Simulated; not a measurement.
# Ge3Ho3Ag3, PBE: a self-consistent calculation at fixed positions

Program: an electronic-structure code (development build), plane waves with its own PAW datasets. The cell is a known structure type with other elements put in, at an estimated volume. It was generated, and needn't be a real material.

## Input

Lengths are in Å, energies in eV and positions fractional. Keys for the starting density, mixing and convergence are left out.

```yaml
crystal:
  lattice:
    - [7.24828856, 0.0, 0.0]
    - [-3.62414428, 6.27720446, 0.0]
    - [0.0, 0.0, 4.25365691]
  atoms:
    - { symbol: Ge, position: [0.0, 0.0, 0.0] }
    - { symbol: Ho, position: [0.58159, 0.0, 0.0], spin: 4.0 }
    - { symbol: Ho, position: [0.41841, 0.41841, 0.0], spin: 4.0 }
    - { symbol: Ho, position: [0.0, 0.58159, 0.0], spin: 4.0 }
    - { symbol: Ge, position: [0.3333, 0.6667, 0.5] }
    - { symbol: Ge, position: [0.6667, 0.3333, 0.5] }
    - { symbol: Ag, position: [0.25011, 0.0, 0.5] }
    - { symbol: Ag, position: [0.74989, 0.74989, 0.5] }
    - { symbol: Ag, position: [0.0, 0.25011, 0.5] }
kpoints:
  mp_grid: { grid: [3, 3, 4], shift: [0.0, 0.0, 0.0] }
magnetization:
  spin_polarized: true
scf:
  occupations: { method: fermi_dirac }
hamiltonian:
  pseudopotentials: { kind: paw }
  xc: pbe
basis:
  ecutwfc: 420
```

## Result

- Free energy: -69620.0185 eV per cell, -7735.5576 eV per atom (its zero depends on the PAW datasets)
- Energy extrapolated to zero smearing: -69619.8637 eV per cell
- Valence electrons: 162
- k-points at the start of the run: 12
- Spin: collinear
- Total spin moment of the cell: about 11.1 μB

Electrons near each atom are the smooth valence density's integral over a sphere (radii in Å: Ge 1.40, Ho 1.40, Ag 1.40). The spheres may overlap, only waves up to 11 Å⁻¹ are summed, and the values aren't ionic charges. The spin moments are the program's own, from other spheres that don't overlap.

| Atom | Electrons | Spin moment, μB |
|---|---|---|
| Ge 1 | 12.95 | 0.01 |
| Ho 2 | 18.83 | 3.62 |
| Ho 3 | 18.84 | 3.62 |
| Ho 4 | 18.83 | 3.62 |
| Ge 5 | 13.08 | 0.00 |
| Ge 6 | 13.08 | 0.00 |
| Ag 7 | 18.05 | 0.00 |
| Ag 8 | 18.05 | 0.00 |
| Ag 9 | 18.05 | 0.00 |

Long-wave Fourier components of the smooth valence density, as its integral over the cell times exp(-iG·r), in electrons:

| h k l | d, Å | Re | Im |
|---|---|---|---|
| 0 1 0 | 6.277 | 3.32 | 0.00 |
| 1 0 0 | 6.277 | 3.32 | 0.00 |
| 1 -1 0 | 6.277 | 3.31 | 0.00 |
| 0 0 1 | 4.254 | -8.42 | 0.00 |
| 1 1 0 | 3.624 | -0.54 | -0.70 |
| 1 -2 0 | 3.624 | -0.54 | -0.70 |
| 2 -1 0 | 3.624 | -0.54 | 0.70 |
| 0 1 1 | 3.521 | -3.90 | 0.00 |
| 0 1 -1 | 3.521 | -3.90 | 0.00 |
| 1 0 1 | 3.521 | -3.90 | 0.00 |
| 1 0 -1 | 3.521 | -3.90 | 0.00 |
| 1 -1 1 | 3.521 | -3.89 | 0.00 |
| 1 -1 -1 | 3.521 | -3.89 | 0.00 |
| 0 2 0 | 3.139 | 15.1 | 0.00 |

This state isn't known to be the ground state. An open f shell has many self-consistent states, and a run often ends in a higher one.
